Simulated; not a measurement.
# Cu2CaS2, a composed functional: a self-consistent calculation at fixed positions

Program: an electronic-structure code (development build), plane waves with its own PAW datasets. The cell matches entry 4001658 of the Crystallography Open Database, at 1.014 times its volume per atom.

## Input

Lengths are in Å, energies in eV and positions fractional. Keys for the starting density, mixing and convergence are left out.

```yaml
crystal:
  lattice:
    - [1.979283, 3.428218, 0.0]
    - [-1.979283, 3.428218, 0.0]
    - [0.0, 0.0, 6.553736]
  atoms:
    - { symbol: Cu, position: [0.3333, 0.3334, 0.37649] }
    - { symbol: Cu, position: [0.6667, 0.6666, 0.62351] }
    - { symbol: Ca, position: [0.0, 0.0, 0.0] }
    - { symbol: S, position: [0.3333, 0.3334, 0.7463] }
    - { symbol: S, position: [0.6667, 0.6666, 0.2537] }
kpoints:
  mp_grid: { grid: [5, 5, 3], shift: [0.0, 0.0, 0.0] }
magnetization:
  spin_polarized: false
scf:
  occupations: { method: gaussian, width: 0.2471 }
  lower_state_search: "off"
hamiltonian:
  pseudopotentials: { kind: paw }
  xc: { exchange: slater, correlation: lda }
basis:
  ecutwfc: 420
```

## Result

- Free energy: -16627.9466 eV per cell, -3325.5893 eV per atom (its zero depends on the PAW datasets)
- Energy extrapolated to zero smearing: -16627.9465 eV per cell
- Valence electrons: 60
- k-points at the start of the run: 24
- Spin: not polarised

Electrons near each atom are the smooth valence density's integral over a sphere (radii in Å: Cu 1.40, Ca 1.40, S 1.32). The spheres may overlap, only waves up to 11 Å⁻¹ are summed, and the values aren't ionic charges.

| Atom | Electrons |
|---|---|
| Cu 1 | 18.55 |
| Cu 2 | 18.55 |
| Ca 3 | 8.51 |
| S 4 | 5.43 |
| S 5 | 5.43 |

Long-wave Fourier components of the smooth valence density, as its integral over the cell times exp(-iG·r), in electrons:

| h k l | d, Å | Re | Im |
|---|---|---|---|
| 0 0 1 | 6.554 | -17.1 | 0.00 |
| 0 1 0 | 3.428 | -12.4 | 0.00 |
| 1 1 0 | 3.428 | -12.4 | 0.00 |
| 1 0 0 | 3.428 | -12.4 | 0.00 |
| 0 0 2 | 3.277 | 0.54 | 0.00 |
| 0 1 1 | 3.038 | 3.01 | 0.00 |
| 0 1 -1 | 3.038 | 29.3 | 0.00 |
| 1 1 1 | 3.038 | 29.3 | 0.00 |
| 1 1 -1 | 3.038 | 2.99 | 0.00 |
| 1 0 1 | 3.038 | 2.99 | 0.00 |
| 1 0 -1 | 3.038 | 29.3 | 0.00 |
| 0 1 2 | 2.369 | 28.0 | 0.00 |
| 0 1 -2 | 2.369 | -16.4 | 0.00 |
| 1 0 2 | 2.369 | 28.0 | 0.00 |

This state isn't known to be the ground state.
